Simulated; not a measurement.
# Sn2Tl4, PBE: a self-consistent calculation at fixed positions

Program: an electronic-structure code (development build), plane waves with its own PAW datasets. The cell is a known structure type with other elements put in, at an estimated volume. It was generated, and needn't be a real material.

## Input

Lengths are in Å, energies in eV and positions fractional. Keys for the starting density, mixing and convergence are left out.

```yaml
crystal:
  lattice:
    - [-3.528572, 3.528572, 3.021787]
    - [3.528572, -3.528572, 3.021787]
    - [3.528572, 3.528572, -3.021787]
  atoms:
    - { symbol: Sn, position: [0.25, 0.25, 0.0] }
    - { symbol: Sn, position: [0.75, 0.75, 0.0] }
    - { symbol: Tl, position: [0.6656, 0.1656, 0.8312] }
    - { symbol: Tl, position: [0.1656, 0.3344, 0.5] }
    - { symbol: Tl, position: [0.3344, 0.8344, 0.1688] }
    - { symbol: Tl, position: [0.8344, 0.6656, 0.5] }
kpoints:
  mp_grid: { grid: [4, 4, 4], shift: [0.5, 0.5, 0.5] }
magnetization:
  spin_polarized: false
scf:
  occupations: { method: fermi_dirac }
  lower_state_search: "off"
hamiltonian:
  pseudopotentials: { kind: paw }
  xc: pbe
basis:
  ecutwfc: 420
```

## Result

- Free energy: -57823.1474 eV per cell, -9637.1912 eV per atom (its zero depends on the PAW datasets)
- Energy extrapolated to zero smearing: -57823.1023 eV per cell
- Valence electrons: 80
- k-points at the start of the run: 11
- Spin: not polarised

Electrons near each atom are the smooth valence density's integral over a sphere (radii in Å: Sn 1.40, Tl 1.40). The spheres may overlap, only waves up to 11 Å⁻¹ are summed, and the values aren't ionic charges.

| Atom | Electrons |
|---|---|
| Sn 1 | 12.35 |
| Sn 2 | 12.35 |
| Tl 3 | 11.36 |
| Tl 4 | 11.36 |
| Tl 5 | 11.36 |
| Tl 6 | 11.36 |

Long-wave Fourier components of the smooth valence density, as its integral over the cell times exp(-iG·r), in electrons:

| h k l | d, Å | Re | Im |
|---|---|---|---|
| 0 0 1 | 4.990 | 12.0 | 0.00 |
| 1 -1 0 | 4.990 | 12.0 | 0.00 |
| 1 -1 1 | 3.529 | 2.74 | 0.00 |
| 1 -1 -1 | 3.529 | 2.74 | 0.00 |
| 1 1 -1 | 3.022 | 11.5 | 0.00 |
| 0 1 1 | 2.798 | 19.2 | 0.00 |
| 0 1 -2 | 2.798 | -19.2 | 0.00 |
| 1 0 1 | 2.798 | -19.2 | 0.00 |
| 1 0 -2 | 2.798 | 19.2 | 0.00 |
| 1 -2 1 | 2.798 | 19.2 | 0.00 |
| 1 -2 0 | 2.798 | -19.2 | 0.00 |
| 2 -1 0 | 2.798 | 19.2 | 0.00 |
| 2 -1 -1 | 2.798 | -19.2 | 0.00 |
| 0 2 -1 | 2.585 | -20.0 | 0.00 |

This state isn't known to be the ground state.
